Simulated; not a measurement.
# Li2P2H4O4, RPBE: a self-consistent calculation at fixed positions

Program: an electronic-structure code (development build), plane waves with its own PAW datasets. The cell is strained, with displaced atoms. It was generated, and needn't be a real material.

## Input

Lengths are in Å, energies in eV and positions fractional. Keys for the starting density, mixing and convergence are left out.

```yaml
crystal:
  lattice:
    - [-0.046192, 5.250696, -0.085]
    - [4.61197, -2.666036, 0.150517]
    - [1.867593, 0.081622, -6.023378]
  atoms:
    - { symbol: Li, position: [0.248747, 0.005316, 0.001159] }
    - { symbol: Li, position: [0.749283, 0.994101, 0.001696] }
    - { symbol: P, position: [0.809202, 0.621389, 0.730577] }
    - { symbol: P, position: [0.195791, 0.385261, 0.269524] }
    - { symbol: H, position: [0.661441, 0.685822, 0.586678] }
    - { symbol: H, position: [0.970853, 0.310076, 0.421281] }
    - { symbol: H, position: [0.334148, 0.305734, 0.421993] }
    - { symbol: H, position: [0.032192, 0.692381, 0.579754] }
    - { symbol: O, position: [0.910569, 0.825863, 0.857732] }
    - { symbol: O, position: [0.084681, 0.168864, 0.145755] }
    - { symbol: O, position: [0.644948, 0.290414, 0.847655] }
    - { symbol: O, position: [0.355393, 0.709345, 0.152219] }
kpoints:
  mp_grid: { grid: [4, 4, 3], shift: [0.0, 0.0, 0.5] }
magnetization:
  spin_polarized: false
scf:
  occupations: { method: fermi_dirac }
  lower_state_search: "off"
hamiltonian:
  pseudopotentials: { kind: paw }
  xc: rpbe
basis:
  ecutwfc: 420
```

## Result

- Free energy: -4274.5454 eV per cell, -356.2121 eV per atom (its zero depends on the PAW datasets)
- Energy extrapolated to zero smearing: -4274.5454 eV per cell
- Valence electrons: 44
- k-points at the start of the run: 26
- Spin: not polarised

Electrons near each atom are the smooth valence density's integral over a sphere (radii in Å: Li 1.40, P 1.39, H 0.66, O 0.95). The spheres may overlap, only waves up to 11 Å⁻¹ are summed, and the values aren't ionic charges.

| Atom | Electrons |
|---|---|
| Li 1 | 3.90 |
| Li 2 | 3.93 |
| P 3 | 8.90 |
| P 4 | 8.82 |
| H 5 | 0.88 |
| H 6 | 0.87 |
| H 7 | 0.85 |
| H 8 | 0.87 |
| O 9 | 6.10 |
| O 10 | 6.06 |
| O 11 | 5.95 |
| O 12 | 5.98 |

Long-wave Fourier components of the smooth valence density, as its integral over the cell times exp(-iG·r), in electrons:

| h k l | d, Å | Re | Im |
|---|---|---|---|
| 0 0 1 | 6.063 | 14.5 | -0.07 |
| 1 -1 0 | 4.564 | 5.94 | -0.02 |
| 1 0 0 | 4.460 | 5.46 | 0.10 |
| 0 1 0 | 4.414 | 1.43 | 0.14 |
| 0 1 1 | 4.151 | 3.46 | 0.00 |
| 1 0 1 | 3.916 | -15.3 | 0.10 |
| 1 -1 -1 | 3.864 | -14.8 | -0.01 |
| 1 -1 1 | 3.462 | 15.9 | -0.05 |
| 1 0 -1 | 3.339 | 15.3 | 0.25 |
| 0 1 -1 | 3.178 | 9.53 | 0.29 |
| 0 0 2 | 3.032 | -3.15 | -0.05 |
| 0 1 2 | 2.897 | 8.33 | -0.10 |
| 1 0 2 | 2.726 | -9.57 | 0.02 |
| 1 -1 -2 | 2.669 | -9.40 | -0.09 |

This state isn't known to be the ground state.
